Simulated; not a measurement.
# Se6Ga6, PBE: a self-consistent calculation at fixed positions

Program: an electronic-structure code (development build), plane waves with its own PAW datasets. The cell is a slab in vacuum. It was generated, and needn't be a real material.

## Input

Lengths are in Å, energies in eV and positions fractional. Keys for the starting density, mixing and convergence are left out.

```yaml
crystal:
  lattice:
    - [8.355864, 0.0, 0.0]
    - [-0.870687, -3.694278, 0.0]
    - [0.0, 0.0, 22.86185576]
  atoms:
    - { symbol: Se, position: [0.794216, 0.426397, 0.48805098] }
    - { symbol: Se, position: [0.048923, 0.489992, 0.35961898] }
    - { symbol: Se, position: [0.087916, 0.001386, 0.64695838] }
    - { symbol: Se, position: [0.494775, 0.731882, 0.60785736] }
    - { symbol: Ga, position: [0.384294, 0.707364, 0.50746497] }
    - { symbol: Ga, position: [0.434255, 0.182182, 0.33983437] }
    - { symbol: Ga, position: [0.643229, 0.281006, 0.59929836] }
    - { symbol: Ga, position: [0.899058, 0.429215, 0.66016563] }
    - { symbol: Se, position: [0.189048, 0.109965, 0.49694871] }
    - { symbol: Se, position: [0.633251, 0.811404, 0.34910928] }
    - { symbol: Ga, position: [0.607498, 0.828476, 0.45684186] }
    - { symbol: Ga, position: [0.229867, 0.065154, 0.40171593] }
kpoints:
  mp_grid: { grid: [3, 5, 1], shift: [0.5, 0.0, 0.0] }
magnetization:
  spin_polarized: false
scf:
  occupations: { method: fermi_dirac }
hamiltonian:
  pseudopotentials: { kind: paw }
  xc: pbe
basis:
  ecutwfc: 420
```

## Result

- Free energy: -55514.6257 eV per cell, -4626.2188 eV per atom (its zero depends on the PAW datasets)
- Energy extrapolated to zero smearing: -55514.5859 eV per cell
- Valence electrons: 174
- k-points at the start of the run: 8
- Spin: not polarised

Electrons near each atom are the smooth valence density's integral over a sphere (radii in Å: Se 1.40, Ga 1.40). The spheres may overlap, only waves up to 11 Å⁻¹ are summed, and the values aren't ionic charges.

| Atom | Electrons |
|---|---|
| Se 1 | 14.92 |
| Se 2 | 14.90 |
| Se 3 | 14.96 |
| Se 4 | 15.27 |
| Ga 5 | 12.35 |
| Ga 6 | 12.09 |
| Ga 7 | 12.29 |
| Ga 8 | 11.94 |
| Se 9 | 15.17 |
| Se 10 | 15.03 |
| Ga 11 | 12.27 |
| Ga 12 | 12.41 |

Long-wave Fourier components of the smooth valence density, as its integral over the cell times exp(-iG·r), in electrons:

| h k l | d, Å | Re | Im |
|---|---|---|---|
| 0 0 1 | 22.862 | -133 | -6.83 |
| 0 0 2 | 11.431 | 42.6 | 8.07 |
| 1 0 0 | 8.133 | -13.8 | -2.04 |
| 1 0 1 | 7.663 | 7.37 | 14.4 |
| 1 0 -1 | 7.663 | 21.8 | -9.10 |
| 0 0 3 | 7.621 | 29.3 | -4.11 |
| 1 0 2 | 6.627 | -4.19 | -9.93 |
| 1 0 -2 | 6.627 | -25.3 | 2.88 |
| 0 0 4 | 5.715 | -37.9 | 1.13 |
| 1 0 3 | 5.561 | 2.18 | -10.2 |
| 1 0 -3 | 5.561 | 18.8 | 16.5 |
| 1 0 4 | 4.676 | 0.66 | 25.6 |
| 1 0 -4 | 4.676 | -2.07 | -28.3 |
| 0 0 5 | 4.572 | -5.82 | -4.98 |

This state isn't known to be the ground state.
